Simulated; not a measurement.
# Ge2Tb2Ti2, PBE: a self-consistent calculation at fixed positions

Program: an electronic-structure code (development build), plane waves with its own PAW datasets. The cell is strained, with displaced atoms. It was generated, and needn't be a real material.

## Input

Lengths are in Å, energies in eV and positions fractional. Keys for the starting density, mixing and convergence are left out.

```yaml
crystal:
  lattice:
    - [4.195341, 6.6e-05, -0.000434]
    - [6.6e-05, 4.196859, -4.1e-05]
    - [-0.00082, -7.7e-05, 7.930731]
  atoms:
    - { symbol: Ge, position: [0.241522, 0.297379, 0.293971], spin: 0.0 }
    - { symbol: Ge, position: [0.708919, 0.808155, 0.772333], spin: 0.0 }
    - { symbol: Tb, position: [0.27892, 0.291038, 0.679836], spin: 6.0 }
    - { symbol: Tb, position: [0.696541, 0.765295, 0.332892], spin: 6.0 }
    - { symbol: Ti, position: [0.704895, 0.307575, 0.000273], spin: 1.0 }
    - { symbol: Ti, position: [0.219914, 0.737721, 0.013671], spin: 1.0 }
kpoints:
  mp_grid: { grid: [4, 4, 3], shift: [0.0, 0.0, 0.0] }
magnetization:
  spin_polarized: true
scf:
  occupations: { method: fermi_dirac }
hamiltonian:
  pseudopotentials: { kind: paw }
  xc: pbe
basis:
  ecutwfc: 420
```

## Result

- Free energy: -33479.7439 eV per cell, -5579.9573 eV per atom (its zero depends on the PAW datasets)
- Energy extrapolated to zero smearing: -33479.4921 eV per cell
- Valence electrons: 90
- k-points at the start of the run: 26
- Spin: collinear
- Total spin moment of the cell: about 11.2 μB

Electrons near each atom are the smooth valence density's integral over a sphere (radii in Å: Ge 1.40, Tb 1.40, Ti 1.40). The spheres may overlap, only waves up to 11 Å⁻¹ are summed, and the values aren't ionic charges. The spin moments are the program's own, from other spheres that don't overlap.

| Atom | Electrons | Spin moment, μB |
|---|---|---|
| Ge 1 | 13.03 | -0.01 |
| Ge 2 | 13.09 | -0.01 |
| Tb 3 | 16.74 | 5.89 |
| Tb 4 | 16.76 | 5.89 |
| Ti 5 | 10.76 | -0.41 |
| Ti 6 | 10.72 | -0.43 |

Long-wave Fourier components of the smooth valence density, as its integral over the cell times exp(-iG·r), in electrons:

| h k l | d, Å | Re | Im |
|---|---|---|---|
| 0 0 1 | 7.931 | 4.25 | 0.04 |
| 0 1 0 | 4.197 | -5.51 | 0.70 |
| 1 0 0 | 4.195 | -10.5 | -1.14 |
| 0 0 2 | 3.965 | -18.6 | 8.77 |
| 0 1 -1 | 3.709 | -5.34 | 0.83 |
| 0 1 1 | 3.709 | 2.39 | 6.45 |
| 1 0 -1 | 3.709 | 0.62 | 5.40 |
| 1 0 1 | 3.708 | 3.11 | 1.78 |
| 1 1 0 | 2.967 | -26.3 | 6.85 |
| 1 -1 0 | 2.967 | 25.8 | 9.50 |
| 0 1 -2 | 2.882 | 11.6 | -1.91 |
| 0 1 2 | 2.882 | -16.9 | 3.45 |
| 1 0 -2 | 2.882 | 20.5 | 3.04 |
| 1 0 2 | 2.881 | -11.8 | -1.39 |

This state isn't known to be the ground state. An open f shell has many self-consistent states, and a run often ends in a higher one.
